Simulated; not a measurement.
# Pb2I2F2, PBE: a self-consistent calculation at fixed positions

Program: an electronic-structure code (development build), plane waves with its own PAW datasets. The cell is strained, with displaced atoms. It was generated, and needn't be a real material.

## Input

Lengths are in Å, energies in eV and positions fractional. Keys for the starting density, mixing and convergence are left out.

```yaml
crystal:
  lattice:
    - [4.154589, 0.001901, -0.024162]
    - [0.001901, 4.264956, 0.030996]
    - [-0.050178, 0.064371, 8.868276]
  atoms:
    - { symbol: Pb, position: [0.249793, 0.25693, 0.184502] }
    - { symbol: Pb, position: [0.723333, 0.744713, 0.85109] }
    - { symbol: I, position: [0.214825, 0.216675, 0.662534] }
    - { symbol: I, position: [0.684796, 0.787927, 0.326619] }
    - { symbol: F, position: [0.768612, 0.273711, 0.99103] }
    - { symbol: F, position: [0.22553, 0.72383, 0.987402] }
kpoints:
  mp_grid: { grid: [4, 4, 2], shift: [0.0, 0.5, 0.0] }
magnetization:
  spin_polarized: false
scf:
  occupations: { method: gaussian, width: 0.0445 }
  lower_state_search: "off"
hamiltonian:
  pseudopotentials: { kind: paw }
  xc: pbe
basis:
  ecutwfc: 420
```

## Result

- Free energy: -40458.2475 eV per cell, -6743.0413 eV per atom (its zero depends on the PAW datasets)
- Energy extrapolated to zero smearing: -40458.2475 eV per cell
- Valence electrons: 76
- k-points at the start of the run: 16
- Spin: not polarised

Electrons near each atom are the smooth valence density's integral over a sphere (radii in Å: Pb 1.40, I 1.40, F 0.96). The spheres may overlap, only waves up to 11 Å⁻¹ are summed, and the values aren't ionic charges.

| Atom | Electrons |
|---|---|
| Pb 1 | 11.79 |
| Pb 2 | 11.81 |
| I 3 | 15.11 |
| I 4 | 15.13 |
| F 5 | 6.67 |
| F 6 | 6.68 |

Long-wave Fourier components of the smooth valence density, as its integral over the cell times exp(-iG·r), in electrons:

| h k l | d, Å | Re | Im |
|---|---|---|---|
| 0 0 1 | 8.867 | 10.6 | -0.91 |
| 0 0 2 | 4.434 | -10.8 | 2.92 |
| 0 1 0 | 4.265 | 3.03 | -0.13 |
| 1 0 0 | 4.154 | -2.17 | -0.89 |
| 0 1 1 | 3.865 | -0.13 | 2.14 |
| 0 1 -1 | 3.822 | -9.63 | 2.89 |
| 1 0 -1 | 3.779 | -2.88 | -2.62 |
| 1 0 1 | 3.745 | 6.05 | 8.11 |
| 0 1 2 | 3.096 | -34.4 | 1.58 |
| 0 1 -2 | 3.051 | 26.3 | 1.80 |
| 1 0 -2 | 3.049 | 32.2 | 8.53 |
| 1 0 2 | 3.014 | -25.6 | -4.22 |
| 1 1 0 | 2.977 | -23.1 | -6.79 |
| 1 -1 0 | 2.974 | 21.7 | 7.42 |

This state isn't known to be the ground state.
